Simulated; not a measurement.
# Tl4KSe6, r2SCAN: a self-consistent calculation at fixed positions

Program: an electronic-structure code (development build), plane waves with its own PAW datasets. The cell is a crystal's, with a point defect. It was generated, and needn't be a real material.

## Input

Lengths are in Å, energies in eV and positions fractional. Keys for the starting density, mixing and convergence are left out.

```yaml
crystal:
  lattice:
    - [8.385437, -0.052285, -0.134135]
    - [-0.024886, 4.046584, 0.117831]
    - [-1.586758, 0.328591, 11.559024]
  atoms:
    - { symbol: Tl, position: [0.090509, 0.241709, 0.651817] }
    - { symbol: Tl, position: [0.93176, 0.740137, 0.334245] }
    - { symbol: Tl, position: [0.748184, 0.198501, 0.004911] }
    - { symbol: Tl, position: [0.2812, 0.71986, 0.004789] }
    - { symbol: K, position: [0.572775, 0.707764, 0.655533] }
    - { symbol: Se, position: [0.13924, 0.264726, 0.19657] }
    - { symbol: Se, position: [0.838804, 0.728921, 0.796153] }
    - { symbol: Se, position: [0.467471, 0.225481, 0.792455] }
    - { symbol: Se, position: [0.542787, 0.764746, 0.226162] }
    - { symbol: Se, position: [0.706672, 0.255902, 0.514509] }
    - { symbol: Se, position: [0.319427, 0.794619, 0.485832] }
kpoints:
  mp_grid: { grid: [2, 5, 2], shift: [0.0, 0.0, 0.0] }
magnetization:
  spin_polarized: true
scf:
  occupations: { method: fermi_dirac }
hamiltonian:
  pseudopotentials: { kind: paw }
  xc: r2scan
total_charge: -1
basis:
  ecutwfc: 500
```

## Result

- Free energy: -80237.7253 eV per cell, -7294.3387 eV per atom (its zero depends on the PAW datasets)
- Energy extrapolated to zero smearing: -80237.5565 eV per cell
- Valence electrons: 158
- k-points at the start of the run: 12
- Spin: collinear
- Total spin moment of the cell: about 4.6 μB

Electrons near each atom are the smooth valence density's integral over a sphere (radii in Å: Tl 1.40, K 1.40, Se 1.40). The spheres may overlap, only waves up to 11 Å⁻¹ are summed, and the values aren't ionic charges. The spin moments are the program's own, from other spheres that don't overlap.

| Atom | Electrons | Spin moment, μB |
|---|---|---|
| Tl 1 | 11.11 | 0.03 |
| Tl 2 | 11.13 | 0.03 |
| Tl 3 | 11.13 | 0.03 |
| Tl 4 | 11.14 | 0.02 |
| K 5 | 8.18 | 0.04 |
| Se 6 | 14.74 | 0.59 |
| Se 7 | 14.84 | 0.35 |
| Se 8 | 14.89 | 0.24 |
| Se 9 | 14.66 | 0.81 |
| Se 10 | 14.74 | 0.67 |
| Se 11 | 14.71 | 0.71 |

Long-wave Fourier components of the smooth valence density, as its integral over the cell times exp(-iG·r), in electrons:

| h k l | d, Å | Re | Im |
|---|---|---|---|
| 0 0 1 | 11.518 | -8.50 | 5.62 |
| 1 0 0 | 8.289 | -11.4 | 5.43 |
| 1 0 -1 | 7.270 | 13.0 | 6.30 |
| 1 0 1 | 6.291 | -11.5 | -9.58 |
| 0 0 2 | 5.759 | -11.4 | -6.89 |
| 1 0 -2 | 5.106 | 6.71 | -4.18 |
| 1 0 2 | 4.426 | -15.6 | -1.93 |
| 2 0 0 | 4.145 | -8.11 | -2.48 |
| 2 0 -1 | 4.103 | 13.4 | 4.90 |
| 0 1 0 | 4.042 | 2.75 | 5.89 |
| 0 1 1 | 3.883 | 11.2 | -4.54 |
| 0 0 3 | 3.839 | -18.8 | 3.12 |
| 0 1 -1 | 3.748 | -13.1 | -3.13 |
| 2 0 1 | 3.724 | -18.2 | 2.14 |

This state isn't known to be the ground state.
